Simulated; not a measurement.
# Sr2Si2Sb2, HSE06: a self-consistent calculation at fixed positions

Program: an electronic-structure code (development build), plane waves with its own PAW datasets. The cell is a known structure type with other elements put in, at an estimated volume. It was generated, and needn't be a real material.

## Input

Lengths are in Å, energies in eV and positions fractional. Keys for the starting density, mixing and convergence are left out.

```yaml
crystal:
  lattice:
    - [4.290673, 0.0, 0.0]
    - [0.0, 4.290673, 0.0]
    - [0.0, 0.0, 8.294713]
  atoms:
    - { symbol: Sr, position: [0.0, 0.5, 0.2] }
    - { symbol: Sr, position: [0.5, 0.0, 0.8] }
    - { symbol: Si, position: [0.0, 0.0, 0.0] }
    - { symbol: Si, position: [0.5, 0.5, 0.0] }
    - { symbol: Sb, position: [0.0, 0.5, 0.7] }
    - { symbol: Sb, position: [0.5, 0.0, 0.3] }
kpoints:
  mp_grid: { grid: [3, 3, 1], shift: [0, 0, 0] }
magnetization:
  spin_polarized: false
scf:
  occupations: { method: methfessel_paxton, width: 0.0693 }
hamiltonian:
  pseudopotentials: { kind: paw }
  xc: hse06
basis:
  ecutwfc: 420
```

## Result

The hybrid ran on the mesh above. Its free energy and density were then corrected to a 4×4×2 mesh, by adding the change that a PBE run showed between the two meshes.

- Free energy: -21339.9482 eV per cell, -3556.6580 eV per atom (its zero depends on the PAW datasets)
- Valence electrons: 58
- k-points at the start of the run: 3
- Spin: not polarised

Electrons near each atom are the smooth valence density's integral over a sphere (radii in Å: Sr 1.40, Si 1.40, Sb 1.40). The spheres may overlap, only waves up to 11 Å⁻¹ are summed, and the values aren't ionic charges.

| Atom | Electrons |
|---|---|
| Sr 1 | 8.39 |
| Sr 2 | 8.39 |
| Si 3 | 3.23 |
| Si 4 | 3.23 |
| Sb 5 | 13.05 |
| Sb 6 | 13.05 |

Long-wave Fourier components of the smooth valence density, as its integral over the cell times exp(-iG·r), in electrons:

| h k l | d, Å | Re | Im |
|---|---|---|---|
| 0 0 1 | 8.295 | 3.70 | 0.00 |
| 0 0 2 | 4.147 | -24.2 | 0.00 |
| 0 1 1 | 3.811 | 0.00 | -8.79 |
| 0 1 -1 | 3.811 | 0.00 | 8.79 |
| 1 0 1 | 3.811 | 0.00 | 8.79 |
| 1 0 -1 | 3.811 | 0.00 | -8.79 |
| 1 1 0 | 3.034 | -24.9 | 0.00 |
| 1 -1 0 | 3.034 | -24.9 | 0.00 |
| 0 1 2 | 2.982 | 0.00 | 15.8 |
| 0 1 -2 | 2.982 | 0.00 | -15.8 |
| 1 0 2 | 2.982 | 0.00 | -15.8 |
| 1 0 -2 | 2.982 | 0.00 | 15.8 |
| 1 1 1 | 2.849 | 4.15 | 0.00 |
| 1 1 -1 | 2.849 | 4.15 | 0.00 |

This state isn't known to be the ground state.
